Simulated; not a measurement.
# La2F2O2, a composed functional: a self-consistent calculation at fixed positions

Program: an electronic-structure code (development build), plane waves with its own PAW datasets. The cell is a known structure type with other elements put in, at an estimated volume. It was generated, and needn't be a real material.

## Input

Lengths are in Å, energies in eV and positions fractional. Keys for the starting density, mixing and convergence are left out.

```yaml
crystal:
  lattice:
    - [3.92966, 0.0, 0.0]
    - [-1.96483, 3.403187, 0.0]
    - [-1.96483, 1.134396, 6.516664]
  atoms:
    - { symbol: La, position: [0.2412, 0.7588, 0.7236] }
    - { symbol: La, position: [0.7588, 0.2412, 0.2764] }
    - { symbol: F, position: [0.372, 0.628, 0.116] }
    - { symbol: F, position: [0.628, 0.372, 0.884] }
    - { symbol: O, position: [0.117, 0.883, 0.351] }
    - { symbol: O, position: [0.883, 0.117, 0.649] }
kpoints:
  mp_grid: { grid: [3, 3, 2], shift: [0, 0, 0] }
magnetization:
  spin_polarized: false
scf:
  occupations: { method: fermi_dirac }
hamiltonian:
  pseudopotentials: { kind: paw }
  xc: { exchange: pbesol, correlation: pbesol, exx: { coeff: 0.252 } }
basis:
  ecutwfc: 420
```

## Result

The hybrid ran on the mesh above. Its free energy and density were then corrected to a 5×5×3 mesh, by adding the change that a PBEsol run showed between the two meshes.

- Free energy: -15123.2229 eV per cell, -2520.5371 eV per atom (its zero depends on the PAW datasets)
- Valence electrons: 48
- k-points at the start of the run: 8
- Spin: not polarised

Electrons near each atom are the smooth valence density's integral over a sphere (radii in Å: La 1.40, F 0.96, O 0.95). The spheres may overlap, only waves up to 11 Å⁻¹ are summed, and the values aren't ionic charges.

| Atom | Electrons |
|---|---|
| La 1 | 8.31 |
| La 2 | 8.31 |
| F 3 | 6.78 |
| F 4 | 6.78 |
| O 5 | 5.78 |
| O 6 | 5.78 |

Long-wave Fourier components of the smooth valence density, as its integral over the cell times exp(-iG·r), in electrons:

| h k l | d, Å | Re | Im |
|---|---|---|---|
| 0 0 1 | 6.517 | 0.34 | 0.00 |
| 0 1 0 | 3.353 | -0.20 | 0.00 |
| 1 0 0 | 3.353 | -0.20 | 0.00 |
| 1 -1 -1 | 3.353 | -0.20 | 0.00 |
| 0 0 2 | 3.258 | -10.4 | 0.00 |
| 0 1 1 | 3.214 | -8.53 | 0.00 |
| 1 0 -1 | 3.214 | -8.53 | 0.00 |
| 1 -1 0 | 3.214 | -8.53 | 0.00 |
| 0 1 -1 | 2.793 | -12.3 | 0.00 |
| 1 0 1 | 2.793 | -12.3 | 0.00 |
| 1 -1 -2 | 2.793 | -12.3 | 0.00 |
| 0 1 2 | 2.567 | 1.06 | 0.00 |
| 1 0 -2 | 2.567 | 1.06 | 0.00 |
| 1 -1 1 | 2.567 | 1.06 | 0.00 |

This state isn't known to be the ground state.
